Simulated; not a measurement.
# Zn12Sc, a composed functional: a self-consistent calculation at fixed positions

Program: an electronic-structure code (development build), plane waves with its own PAW datasets. The cell is a slab in vacuum. It was generated, and needn't be a real material.

## Input

Lengths are in Å, energies in eV and positions fractional. Keys for the starting density, mixing and convergence are left out.

```yaml
crystal:
  lattice:
    - [6.859768, 0.0, 0.0]
    - [1.008737, 6.654134, 0.0]
    - [0.0, 0.0, 16.161236]
  atoms:
    - { symbol: Zn, position: [0.193278, 0.720751, 0.244234] }
    - { symbol: Zn, position: [0.579692, 0.08906, 0.105633] }
    - { symbol: Zn, position: [0.081095, 0.588987, 0.105121] }
    - { symbol: Zn, position: [0.710801, 0.228793, 0.236793] }
    - { symbol: Sc, position: [0.206296, 0.215543, 0.23772] }
    - { symbol: Zn, position: [0.493142, 0.485564, 0.132971] }
    - { symbol: Zn, position: [0.838972, 0.587512, 0.236433] }
    - { symbol: Zn, position: [0.693022, 0.695686, 0.06795] }
    - { symbol: Zn, position: [0.577382, 0.859631, 0.242623] }
    - { symbol: Zn, position: [0.917646, 0.922132, 0.159545] }
    - { symbol: Zn, position: [0.315872, 0.861947, 0.099287] }
    - { symbol: Zn, position: [0.268735, 0.246365, 0.036637] }
    - { symbol: Zn, position: [0.863738, 0.321966, 0.098038] }
kpoints:
  mp_grid: { grid: [3, 3, 1], shift: [0.5, 0.0, 0.0] }
magnetization:
  spin_polarized: false
scf:
  occupations: { method: methfessel_paxton, width: 0.0858 }
  lower_state_search: "off"
hamiltonian:
  pseudopotentials: { kind: paw }
  xc: { exchange: r2scan, correlation: pbesol }
basis:
  ecutwfc: 500
```

## Result

- Free energy: -42105.1255 eV per cell, -3238.8558 eV per atom (its zero depends on the PAW datasets)
- Energy extrapolated to zero smearing: -42105.1237 eV per cell
- Valence electrons: 155
- k-points at the start of the run: 5
- Spin: not polarised

Electrons near each atom are the smooth valence density's integral over a sphere (radii in Å: Zn 1.40, Sc 1.40). The spheres may overlap, only waves up to 11 Å⁻¹ are summed, and the values aren't ionic charges.

| Atom | Electrons |
|---|---|
| Zn 1 | 11.12 |
| Zn 2 | 11.40 |
| Zn 3 | 11.37 |
| Zn 4 | 11.20 |
| Sc 5 | 9.15 |
| Zn 6 | 11.28 |
| Zn 7 | 11.23 |
| Zn 8 | 11.21 |
| Zn 9 | 11.15 |
| Zn 10 | 11.34 |
| Zn 11 | 11.21 |
| Zn 12 | 11.02 |
| Zn 13 | 11.24 |

Long-wave Fourier components of the smooth valence density, as its integral over the cell times exp(-iG·r), in electrons:

| h k l | d, Å | Re | Im |
|---|---|---|---|
| 0 0 1 | 16.161 | 78.2 | -112 |
| 0 0 2 | 8.081 | -30.1 | -85.6 |
| 1 0 0 | 6.782 | -4.07 | 8.47 |
| 0 1 0 | 6.654 | -3.29 | 7.17 |
| 1 0 1 | 6.254 | 6.16 | 1.38 |
| 1 0 -1 | 6.254 | -15.1 | 0.00 |
| 0 1 1 | 6.153 | 5.99 | 0.13 |
| 0 1 -1 | 6.153 | -13.2 | -1.71 |
| 0 0 3 | 5.387 | -32.5 | -14.0 |
| 1 0 2 | 5.195 | 1.73 | -8.33 |
| 1 0 -2 | 5.195 | -11.7 | -13.7 |
| 1 1 0 | 5.152 | -11.7 | 0.32 |
| 0 1 2 | 5.137 | 0.69 | -7.61 |
| 0 1 -2 | 5.137 | -7.65 | -13.4 |

This state isn't known to be the ground state.
